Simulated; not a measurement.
# Zn2Fe4O8, a composed functional: a self-consistent calculation at fixed positions

Program: an electronic-structure code (development build), plane waves with its own PAW datasets. The cell matches entry 9006893 of the Crystallography Open Database, at 1.003 times its volume per atom.

## Input

Lengths are in Å, energies in eV and positions fractional. Keys for the starting density, mixing and convergence are left out.

```yaml
crystal:
  lattice:
    - [0.0, 4.22467742, 4.22467742]
    - [4.22467742, 0.0, 4.22467742]
    - [4.22467742, 4.22467742, 0.0]
  atoms:
    - { symbol: Zn, position: [0.125, 0.125, 0.125] }
    - { symbol: Zn, position: [0.875, 0.875, 0.875] }
    - { symbol: Fe, position: [0.5, 0.5, 0.5] }
    - { symbol: Fe, position: [0.0, 0.5, 0.5] }
    - { symbol: Fe, position: [0.5, 0.5, 0.0] }
    - { symbol: Fe, position: [0.5, 0.0, 0.5] }
    - { symbol: O, position: [0.2605, 0.2605, 0.2605] }
    - { symbol: O, position: [0.2815, 0.7395, 0.7395] }
    - { symbol: O, position: [0.2605, 0.2605, 0.7185] }
    - { symbol: O, position: [0.7395, 0.2815, 0.7395] }
    - { symbol: O, position: [0.7185, 0.2605, 0.2605] }
    - { symbol: O, position: [0.7395, 0.7395, 0.7395] }
    - { symbol: O, position: [0.2605, 0.7185, 0.2605] }
    - { symbol: O, position: [0.7395, 0.7395, 0.2815] }
kpoints:
  mp_grid: { grid: [4, 4, 4], shift: [0.0, 0.0, 0.0] }
magnetization:
  spin_polarized: false
scf:
  occupations: { method: fermi_dirac }
  lower_state_search: "off"
hamiltonian:
  pseudopotentials: { kind: paw }
  xc: { exchange: rpw86, correlation: pbe }
basis:
  ecutwfc: 420
```

## Result

- Free energy: -29302.7471 eV per cell, -2093.0534 eV per atom (its zero depends on the PAW datasets)
- Energy extrapolated to zero smearing: -29302.3719 eV per cell
- Valence electrons: 136
- k-points at the start of the run: 8
- Spin: not polarised

Electrons near each atom are the smooth valence density's integral over a sphere (radii in Å: Zn 1.40, Fe 1.40, O 0.95). The spheres may overlap, only waves up to 11 Å⁻¹ are summed, and the values aren't ionic charges.

| Atom | Electrons |
|---|---|
| Zn 1 | 11.66 |
| Zn 2 | 11.66 |
| Fe 3 | 15.99 |
| Fe 4 | 15.99 |
| Fe 5 | 15.99 |
| Fe 6 | 15.99 |
| O 7 | 5.64 |
| O 8 | 5.64 |
| O 9 | 5.64 |
| O 10 | 5.64 |
| O 11 | 5.64 |
| O 12 | 5.64 |
| O 13 | 5.64 |
| O 14 | 5.64 |

Long-wave Fourier components of the smooth valence density, as its integral over the cell times exp(-iG·r), in electrons:

| h k l | d, Å | Re | Im |
|---|---|---|---|
| 0 0 1 | 4.878 | -17.4 | 0.00 |
| 0 1 0 | 4.878 | -17.4 | 0.00 |
| 1 0 0 | 4.878 | -17.4 | 0.00 |
| 1 1 1 | 4.878 | 17.4 | 0.00 |
| 1 2 1 | 2.987 | -17.3 | 0.00 |
| 2 1 1 | 2.987 | -17.3 | 0.00 |
| 0 1 -1 | 2.987 | 17.3 | 0.00 |
| 1 0 -1 | 2.987 | 17.3 | 0.00 |
| 1 1 2 | 2.987 | -17.3 | 0.00 |
| 1 -1 0 | 2.987 | 17.3 | 0.00 |
| 0 1 2 | 2.548 | -30.3 | 0.00 |
| 0 2 1 | 2.548 | -30.3 | 0.00 |
| 1 0 2 | 2.548 | -30.3 | 0.00 |
| 1 1 -1 | 2.548 | 30.3 | 0.00 |

This state isn't known to be the ground state.
